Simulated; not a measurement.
# ScSe, r2SCAN: a self-consistent calculation at fixed positions

Program: an electronic-structure code (development build), plane waves with its own PAW datasets. The cell is a known structure type with other elements put in, then strained and with its atoms displaced. It was generated, and needn't be a real material.

## Input

Lengths are in Å, energies in eV and positions fractional. Keys for the starting density, mixing and convergence are left out.

```yaml
crystal:
  lattice:
    - [0.049384, 2.765834, 2.654536]
    - [2.883845, 0.061486, 2.642434]
    - [2.886493, 2.75638, 0.058838]
  atoms:
    - { symbol: Sc, position: [0.498746, 0.563281, 0.477192] }
    - { symbol: Se, position: [0.979114, 0.012019, 0.985103] }
kpoints:
  mp_grid: { grid: [6, 6, 6], shift: [0.0, 0.0, 0.5] }
magnetization:
  spin_polarized: false
scf:
  occupations: { method: fermi_dirac }
  lower_state_search: "off"
hamiltonian:
  pseudopotentials: { kind: paw }
  xc: r2scan
basis:
  ecutwfc: 500
```

## Result

- Free energy: -7622.0664 eV per cell, -3811.0332 eV per atom (its zero depends on the PAW datasets)
- Energy extrapolated to zero smearing: -7622.0464 eV per cell
- Valence electrons: 27
- k-points at the start of the run: 108
- Spin: not polarised

Electrons near each atom are the smooth valence density's integral over a sphere (radii in Å: Sc 1.40, Se 1.40). The spheres may overlap, only waves up to 11 Å⁻¹ are summed, and the values aren't ionic charges.

| Atom | Electrons |
|---|---|
| Sc 1 | 9.62 |
| Se 2 | 15.34 |

Long-wave Fourier components of the smooth valence density, as the integral over the cell of the density times exp(-iG·r), in electrons:

| h k l | d, Å | Re | Im |
|---|---|---|---|
| 1 1 1 | 3.220 | 4.83 | 3.38 |
| 1 0 0 | 3.146 | 4.62 | 1.44 |
| 0 0 1 | 3.125 | 4.73 | 0.11 |
| 0 1 0 | 3.123 | 5.19 | 1.72 |
| 0 1 1 | 2.860 | 16.5 | -1.36 |
| 1 0 1 | 2.729 | 15.7 | 3.15 |
| 1 1 0 | 2.618 | 15.0 | -1.56 |
| 1 1 2 | 1.993 | 11.6 | 1.45 |
| 1 -1 0 | 1.957 | 11.1 | 3.13 |
| 1 2 1 | 1.947 | 10.7 | -1.79 |
| 1 0 -1 | 1.915 | 11.2 | -0.22 |
| 2 1 1 | 1.915 | 10.8 | 1.17 |
| 0 1 -1 | 1.865 | 10.2 | -3.09 |
| 1 2 2 | 1.724 | 3.63 | 2.68 |

This state isn't known to be the ground state.
